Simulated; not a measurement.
# La2C4IrMn3N, a composed functional: a self-consistent calculation at fixed positions

Program: an electronic-structure code (development build), plane waves with its own PAW datasets. The cell is a stack of two films. It was generated, and needn't be a real material.

## Input

Lengths are in Å, energies in eV and positions fractional. Keys for the starting density, mixing and convergence are left out.

```yaml
crystal:
  lattice:
    - [3.875114, 0.053134, 0.020596]
    - [0.053134, 3.812073, 0.04316]
    - [0.056418, 0.118229, 10.549862]
  atoms:
    - { symbol: La, position: [0.636147, 0.681443, 0.156709] }
    - { symbol: La, position: [0.11976, 0.198458, 0.476146] }
    - { symbol: C, position: [0.050348, 0.21028, 0.22334] }
    - { symbol: C, position: [0.590629, 0.705837, 0.522004] }
    - { symbol: C, position: [0.098882, 0.184414, 0.106031] }
    - { symbol: C, position: [0.59578, 0.727526, 0.403282] }
    - { symbol: Ir, position: [0.666031, 0.708302, 0.723845] }
    - { symbol: Mn, position: [0.169755, 0.702621, 0.903631] }
    - { symbol: Mn, position: [0.162494, 0.15374, 0.733682] }
    - { symbol: Mn, position: [0.675687, 0.189255, 0.88683] }
    - { symbol: "N", position: [0.150786, 0.151058, 0.899834] }
kpoints:
  mp_grid: { grid: [5, 5, 2], shift: [0.5, 0.0, 0.5] }
magnetization:
  spin_polarized: false
scf:
  occupations: { method: gaussian, width: 0.0245 }
  lower_state_search: "off"
hamiltonian:
  pseudopotentials: { kind: paw }
  xc: { exchange: rpbe, correlation: lyp }
basis:
  ecutwfc: 420
```

## Result

- Free energy: -37547.7469 eV per cell, -3413.4315 eV per atom (its zero depends on the PAW datasets)
- Energy extrapolated to zero smearing: -37547.7457 eV per cell
- Valence electrons: 105
- k-points at the start of the run: 25
- Spin: not polarised

Electrons near each atom are the smooth valence density's integral over a sphere (radii in Å: La 1.40, C 1.06, Ir 1.40, Mn 1.40, N 1.02). The spheres may overlap, only waves up to 11 Å⁻¹ are summed, and the values aren't ionic charges.

| Atom | Electrons |
|---|---|
| La 1 | 8.30 |
| La 2 | 8.30 |
| C 3 | 4.37 |
| C 4 | 4.40 |
| C 5 | 4.30 |
| C 6 | 4.35 |
| Ir 7 | 15.99 |
| Mn 8 | 15.35 |
| Mn 9 | 15.31 |
| Mn 10 | 15.19 |
| N 11 | 5.33 |

Long-wave Fourier components of the smooth valence density, as its integral over the cell times exp(-iG·r), in electrons:

| h k l | d, Å | Re | Im |
|---|---|---|---|
| 0 0 1 | 10.547 | 15.1 | 33.3 |
| 0 0 2 | 5.274 | -12.1 | 15.3 |
| 1 0 0 | 3.874 | 3.51 | -1.47 |
| 0 1 0 | 3.810 | 6.94 | -0.88 |
| 1 0 1 | 3.648 | 5.81 | -1.47 |
| 1 0 -1 | 3.624 | 1.16 | -2.59 |
| 0 1 1 | 3.609 | 2.31 | 3.93 |
| 0 1 -1 | 3.558 | 0.22 | -8.22 |
| 0 0 3 | 3.516 | -14.8 | -1.49 |
| 1 0 2 | 3.137 | 5.00 | -2.33 |
| 0 1 2 | 3.122 | 1.97 | 3.25 |
| 1 0 -2 | 3.107 | -3.49 | -6.03 |
| 0 1 -2 | 3.056 | -6.72 | -3.12 |
| 1 1 0 | 2.755 | -2.99 | -18.7 |

This state isn't known to be the ground state.
